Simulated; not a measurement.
# Ni2Ti2As2, PBE +U: a self-consistent calculation at fixed positions

Program: an electronic-structure code (development build), plane waves with its own PAW datasets. The cell is a known structure type with other elements put in, at an estimated volume. It was generated, and needn't be a real material.

## Input

Lengths are in Å, energies in eV and positions fractional. Keys for the starting density, mixing and convergence are left out.

```yaml
crystal:
  lattice:
    - [0.0, 3.604452, 0.0]
    - [3.604452, 0.0, 0.0]
    - [1.802226, 1.802226, -7.033472]
  atoms:
    - { symbol: Ni, position: [0.32097, 0.32097, 0.35806], spin: 2.0 }
    - { symbol: Ni, position: [0.67903, 0.67903, 0.64194], spin: -2.0 }
    - { symbol: Ti, position: [0.5, 0.0, 0.0], spin: -1.0 }
    - { symbol: Ti, position: [0.0, 0.5, 0.0], spin: -1.0 }
    - { symbol: As, position: [0.13029, 0.13029, 0.73942] }
    - { symbol: As, position: [0.86971, 0.86971, 0.26058] }
kpoints:
  mp_grid: { grid: [5, 5, 3], shift: [0.5, 0.5, 0.5] }
magnetization:
  spin_polarized: true
scf:
  occupations: { method: fermi_dirac, width: 0.0244 }
hamiltonian:
  pseudopotentials: { kind: paw }
  xc: pbe
  hubbard:
    sites:
      - { species: Ni, l: d, u_eff: 2.81 }
      - { species: Ti, l: d, u_eff: 2.48 }
    projectors: all-electron-ortho-atomic
basis:
  ecutwfc: 420
```

## Result

- Free energy: -26384.3726 eV per cell, -4397.3954 eV per atom (its zero depends on the PAW datasets)
- Energy extrapolated to zero smearing: -26384.3692 eV per cell
- Valence electrons: 90
- k-points at the start of the run: 38 (the crystal's symmetry wasn't imposed)
- Spin: collinear
- Total spin moment of the cell: about -1.4 μB

Electrons near each atom are the smooth valence density's integral over a sphere (radii in Å: Ni 1.38, Ti 1.40, As 1.40). The spheres may overlap, only waves up to 11 Å⁻¹ are summed, and the values aren't ionic charges. The spin moments are the program's own, from other spheres that don't overlap.

| Atom | Electrons | Spin moment, μB |
|---|---|---|
| Ni 1 | 17.42 | 0.07 |
| Ni 2 | 17.34 | -0.87 |
| Ti 3 | 11.43 | 0.24 |
| Ti 4 | 11.44 | -0.65 |
| As 5 | 14.41 | -0.04 |
| As 6 | 14.37 | 0.01 |

Long-wave Fourier components of the smooth valence density, as its integral over the cell times exp(-iG·r), in electrons:

| h k l | d, Å | Re | Im |
|---|---|---|---|
| 0 0 1 | 7.034 | -1.59 | -0.01 |
| 0 0 2 | 3.517 | -11.6 | 0.07 |
| 0 1 0 | 3.492 | 2.46 | -0.05 |
| 0 1 1 | 3.492 | 2.46 | 0.05 |
| 1 0 0 | 3.492 | 2.48 | -0.05 |
| 1 0 1 | 3.492 | 2.48 | 0.05 |
| 0 1 2 | 2.858 | 10.8 | -0.01 |
| 0 1 -1 | 2.858 | 10.8 | 0.01 |
| 1 0 2 | 2.858 | 10.8 | 0.00 |
| 1 0 -1 | 2.858 | 10.8 | 0.00 |
| 1 1 1 | 2.549 | 30.2 | 0.00 |
| 1 -1 0 | 2.549 | 30.3 | 0.00 |
| 1 1 0 | 2.396 | -28.0 | 0.01 |
| 1 1 2 | 2.396 | -28.0 | -0.01 |

A later search on this cell and these settings reached a state 17 meV per atom lower, so the state above isn't the ground state.
